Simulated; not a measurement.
# As2SnNb2, a composed functional: a self-consistent calculation at fixed positions

Program: an electronic-structure code (development build), plane waves with its own PAW datasets. The cell is a crystal's, with a point defect. It was generated, and needn't be a real material.

## Input

Lengths are in Å, energies in eV and positions fractional. Keys for the starting density, mixing and convergence are left out.

```yaml
crystal:
  lattice:
    - [3.694284, -0.025116, 0.026096]
    - [-0.025116, 3.690202, -0.001004]
    - [0.059051, -0.002272, 8.437856]
  atoms:
    - { symbol: As, position: [0.260092, 0.216584, 0.639031] }
    - { symbol: As, position: [0.712866, 0.724286, 0.370656] }
    - { symbol: Sn, position: [0.253221, 0.73343, 0.018818] }
    - { symbol: Nb, position: [0.197701, 0.250444, 0.225857] }
    - { symbol: Nb, position: [0.715547, 0.745932, 0.733022] }
kpoints:
  mp_grid: { grid: [5, 5, 2], shift: [0.5, 0.0, 0.5] }
magnetization:
  spin_polarized: false
scf:
  occupations: { method: fermi_dirac }
  lower_state_search: "off"
hamiltonian:
  pseudopotentials: { kind: paw }
  xc: { exchange: { b88: 0.71, pbe: 0.29 }, correlation: lda }
basis:
  ecutwfc: 420
```

## Result

- Free energy: -25112.2593 eV per cell, -5022.4519 eV per atom (its zero depends on the PAW datasets)
- Energy extrapolated to zero smearing: -25112.1966 eV per cell
- Valence electrons: 70
- k-points at the start of the run: 25
- Spin: not polarised

Electrons near each atom are the smooth valence density's integral over a sphere (radii in Å: As 1.40, Sn 1.40, Nb 1.40). The spheres may overlap, only waves up to 11 Å⁻¹ are summed, and the values aren't ionic charges.

| Atom | Electrons |
|---|---|
| As 1 | 14.15 |
| As 2 | 14.00 |
| Sn 3 | 12.56 |
| Nb 4 | 11.35 |
| Nb 5 | 11.18 |

Long-wave Fourier components of the smooth valence density, as its integral over the cell times exp(-iG·r), in electrons:

| h k l | d, Å | Re | Im |
|---|---|---|---|
| 0 0 1 | 8.437 | -5.45 | -0.90 |
| 0 0 2 | 4.219 | -10.2 | -6.92 |
| 1 0 0 | 3.694 | -2.68 | -9.80 |
| 0 1 0 | 3.690 | -0.69 | 9.61 |
| 1 0 1 | 3.401 | 2.83 | -14.1 |
| 0 1 -1 | 3.381 | -3.02 | 3.35 |
| 0 1 1 | 3.380 | 0.67 | 9.32 |
| 1 0 -1 | 3.366 | 2.19 | -8.39 |
| 0 0 3 | 2.812 | 22.3 | -4.43 |
| 1 0 2 | 2.799 | -21.7 | -8.46 |
| 0 1 -2 | 2.778 | 16.5 | 11.6 |
| 0 1 2 | 2.777 | -18.3 | 5.00 |
| 1 0 -2 | 2.760 | 20.4 | -4.57 |
| 1 -1 0 | 2.628 | 21.9 | 2.09 |

This state isn't known to be the ground state.
